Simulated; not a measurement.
# NF3, a composed functional: a self-consistent calculation at fixed positions

Program: an electronic-structure code (development build), plane waves with its own PAW datasets. The system is an isolated atom, molecule or cluster in a periodic box.

## Input

Lengths are in Å, energies in eV and positions fractional. Keys for the starting density, mixing and convergence are left out.

```yaml
crystal:
  lattice:
    - [11.068238, 0.0, 0.0]
    - [0.0, 11.754654, 0.0]
    - [0.0, 0.0, 11.354641]
  atoms:
    - { symbol: "N", position: [0.450338054, 0.51355407, 0.487420237] }
    - { symbol: F, position: [0.439933602, 0.414243565, 0.514030644] }
    - { symbol: F, position: [0.560066398, 0.518624896, 0.428836963] }
    - { symbol: F, position: [0.473245561, 0.585756435, 0.571163037] }
kpoints:
  mp_grid: { grid: [1, 1, 1], shift: [0.0, 0.0, 0.0] }
magnetization:
  spin_polarized: false
scf:
  occupations: { method: fermi_dirac }
  lower_state_search: "off"
hamiltonian:
  pseudopotentials: { kind: paw }
  xc: { exchange: r2scan, correlation: pbe }
basis:
  ecutwfc: 500
```

## Result

- Free energy: -2806.3961 eV per cell, -701.5990 eV per atom (its zero depends on the PAW datasets)
- Energy extrapolated to zero smearing: -2806.3961 eV per cell
- Valence electrons: 26
- k-points at the start of the run: 1
- Spin: not polarised

Electrons near each atom are the smooth valence density's integral over a sphere (radii in Å: N 1.02, F 0.96). The spheres may overlap, only waves up to 11 Å⁻¹ are summed, and the values aren't ionic charges.

| Atom | Electrons |
|---|---|
| N 1 | 6.55 |
| F 2 | 7.09 |
| F 3 | 6.85 |
| F 4 | 6.95 |

Long-wave Fourier components of the smooth valence density, as its integral over the cell times exp(-iG·r), in electrons:

| h k l | d, Å | Re | Im |
|---|---|---|---|
| 0 1 0 | 11.755 | -23.4 | 1.28 |
| 0 0 1 | 11.355 | -24.0 | 0.16 |
| 1 0 0 | 11.068 | -24.0 | -2.58 |
| 0 1 1 | 8.167 | 20.8 | -0.52 |
| 0 1 -1 | 8.167 | 22.4 | -1.15 |
| 1 1 0 | 8.058 | 20.8 | 0.66 |
| 1 -1 0 | 8.058 | 22.5 | 3.37 |
| 1 0 1 | 7.926 | 23.8 | 2.32 |
| 1 0 -1 | 7.926 | 20.5 | 2.94 |
| 1 1 1 | 6.572 | -19.8 | -1.06 |
| 1 1 -1 | 6.572 | -18.4 | -1.26 |
| 1 -1 1 | 6.572 | -23.1 | -3.41 |
| 1 -1 -1 | 6.572 | -18.5 | -2.63 |
| 0 2 0 | 5.877 | 16.7 | -2.36 |

This state isn't known to be the ground state.
